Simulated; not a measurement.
# C4As4Zn2, PBEsol: a self-consistent calculation at fixed positions

Program: an electronic-structure code (development build), plane waves with its own PAW datasets. The cell is a known structure type with other elements put in, then strained and with its atoms displaced. It was generated, and needn't be a real material.

## Input

Lengths are in Å, energies in eV and positions fractional. Keys for the starting density, mixing and convergence are left out.

```yaml
crystal:
  lattice:
    - [0.070039, -0.127409, 5.356145]
    - [5.449246, -2.744622, 2.815017]
    - [5.421932, 2.828582, -2.672788]
  atoms:
    - { symbol: C, position: [0.292679, 0.070551, 0.660324] }
    - { symbol: C, position: [0.703273, 0.944999, 0.344767] }
    - { symbol: C, position: [0.199093, 0.665415, 0.061967] }
    - { symbol: C, position: [0.771198, 0.35445, 0.922924] }
    - { symbol: As, position: [0.296411, 0.818453, 0.401306] }
    - { symbol: As, position: [0.704769, 0.175757, 0.595578] }
    - { symbol: As, position: [0.196628, 0.407803, 0.807497] }
    - { symbol: As, position: [0.78226, 0.594191, 0.180932] }
    - { symbol: Zn, position: [0.255817, 0.480095, 0.506585] }
    - { symbol: Zn, position: [0.752596, 0.495562, 0.498739] }
kpoints:
  mp_grid: { grid: [5, 4, 4], shift: [0.0, 0.0, 0.0] }
magnetization:
  spin_polarized: false
scf:
  occupations: { method: tetrahedron }
  lower_state_search: "off"
hamiltonian:
  pseudopotentials: { kind: paw }
  xc: pbesol
basis:
  ecutwfc: 420
```

## Result

- Free energy: -26772.8146 eV per cell, -2677.2815 eV per atom (its zero depends on the PAW datasets)
- Valence electrons: 100
- k-points at the start of the run: 42
- Spin: not polarised

Electrons near each atom are the smooth valence density's integral over a sphere (radii in Å: C 1.06, As 1.40, Zn 1.40). The spheres may overlap, only waves up to 11 Å⁻¹ are summed, and the values aren't ionic charges.

| Atom | Electrons |
|---|---|
| C 1 | 3.09 |
| C 2 | 3.05 |
| C 3 | 3.05 |
| C 4 | 3.06 |
| As 5 | 14.11 |
| As 6 | 14.26 |
| As 7 | 14.28 |
| As 8 | 14.19 |
| Zn 9 | 12.75 |
| Zn 10 | 12.83 |

Long-wave Fourier components of the smooth valence density, as its integral over the cell times exp(-iG·r), in electrons:

| h k l | d, Å | Re | Im |
|---|---|---|---|
| 0 1 1 | 5.434 | 27.7 | 1.61 |
| 0 0 1 | 4.897 | -29.0 | 0.82 |
| 1 1 0 | 4.852 | -0.74 | -0.63 |
| 0 1 0 | 4.833 | -28.0 | -1.31 |
| 1 0 -1 | 4.750 | -0.61 | -0.79 |
| 1 1 -1 | 3.910 | 3.28 | 0.23 |
| 1 0 0 | 3.726 | -0.90 | 0.52 |
| 1 2 0 | 3.185 | 32.5 | 2.40 |
| 1 0 -2 | 3.162 | -29.2 | 0.80 |
| 1 1 1 | 3.117 | -29.6 | -2.14 |
| 0 1 2 | 3.038 | -13.2 | 0.34 |
| 1 2 1 | 3.038 | -1.69 | -0.10 |
| 1 -1 -1 | 3.031 | 29.2 | -0.55 |
| 0 2 1 | 2.993 | -13.6 | -1.57 |

This state isn't known to be the ground state.
